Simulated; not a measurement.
# Pt4Si4Tm2, PBE: a self-consistent calculation at fixed positions

Program: an electronic-structure code (development build), plane waves with its own PAW datasets. The cell matches entry 1538202 of the Crystallography Open Database, at 1.010 times its volume per atom.

## Input

Lengths are in Å, energies in eV and positions fractional. Keys for the starting density, mixing and convergence are left out.

```yaml
crystal:
  lattice:
    - [0.0, 0.0, 9.89022034]
    - [-4.13250324, 4.13250324, 0.0]
    - [2.06625162, 2.06625162, -4.94511017]
  atoms:
    - { symbol: Pt, position: [0.0, 0.75, 0.5], spin: 0.0 }
    - { symbol: Pt, position: [0.5, 0.25, 0.5], spin: 0.0 }
    - { symbol: Pt, position: [0.0, 0.25, 0.5], spin: 0.0 }
    - { symbol: Pt, position: [0.5, 0.75, 0.5], spin: 0.0 }
    - { symbol: Si, position: [0.37, 0.0, 0.0], spin: 0.0 }
    - { symbol: Si, position: [0.87, 0.5, 0.0], spin: 0.0 }
    - { symbol: Si, position: [0.13, 0.5, 0.0], spin: 0.0 }
    - { symbol: Si, position: [0.63, 0.0, 0.0], spin: 0.0 }
    - { symbol: Tm, position: [0.0, 0.0, 0.0], spin: 2.0 }
    - { symbol: Tm, position: [0.5, 0.5, 0.0], spin: -2.0 }
kpoints:
  mp_grid: { grid: [4, 3, 6], shift: [0.5, 0.0, 0.5] }
magnetization:
  spin_polarized: true
scf:
  occupations: { method: fermi_dirac }
hamiltonian:
  pseudopotentials: { kind: paw }
  xc: pbe
basis:
  ecutwfc: 420
```

## Result

- Free energy: -78467.6956 eV per cell, -7846.7696 eV per atom (its zero depends on the PAW datasets)
- Energy extrapolated to zero smearing: -78467.4314 eV per cell
- Valence electrons: 134
- k-points at the start of the run: 36 (the crystal's symmetry wasn't imposed)
- Spin: collinear
- Total spin moment of the cell: about 0.0 μB

Electrons near each atom are the smooth valence density's integral over a sphere (radii in Å: Pt 1.40, Si 1.40, Tm 1.40). The spheres may overlap, only waves up to 11 Å⁻¹ are summed, and the values aren't ionic charges. The spin moments are the program's own, from other spheres that don't overlap.

| Atom | Electrons | Spin moment, μB |
|---|---|---|
| Pt 1 | 17.41 | 0.00 |
| Pt 2 | 17.41 | 0.00 |
| Pt 3 | 17.41 | 0.00 |
| Pt 4 | 17.41 | 0.00 |
| Si 5 | 3.99 | 0.00 |
| Si 6 | 3.99 | 0.00 |
| Si 7 | 3.99 | 0.00 |
| Si 8 | 3.99 | 0.00 |
| Tm 9 | 20.82 | 1.37 |
| Tm 10 | 20.82 | -1.37 |

Long-wave Fourier components of the smooth valence density, as its integral over the cell times exp(-iG·r), in electrons:

| h k l | d, Å | Re | Im |
|---|---|---|---|
| 2 0 -1 | 4.945 | -20.7 | 0.00 |
| 1 1 0 | 3.813 | 30.5 | 0.00 |
| 1 1 -1 | 3.813 | 30.5 | 0.00 |
| 1 -1 0 | 3.813 | 30.5 | 0.00 |
| 1 -1 -1 | 3.813 | 30.5 | 0.00 |
| 0 0 1 | 2.922 | -7.56 | 0.00 |
| 0 2 0 | 2.922 | -7.55 | 0.00 |
| 3 1 -2 | 2.577 | 30.5 | 0.00 |
| 3 1 -1 | 2.577 | 30.5 | 0.00 |
| 3 -1 -2 | 2.577 | 30.5 | 0.00 |
| 3 -1 -1 | 2.577 | 30.5 | 0.00 |
| 2 0 0 | 2.516 | 63.8 | 0.00 |
| 2 0 -2 | 2.516 | 63.8 | 0.00 |
| 2 2 -1 | 2.516 | 63.8 | 0.00 |

This state isn't known to be the ground state. An open f shell has many self-consistent states, and a run often ends in a higher one.
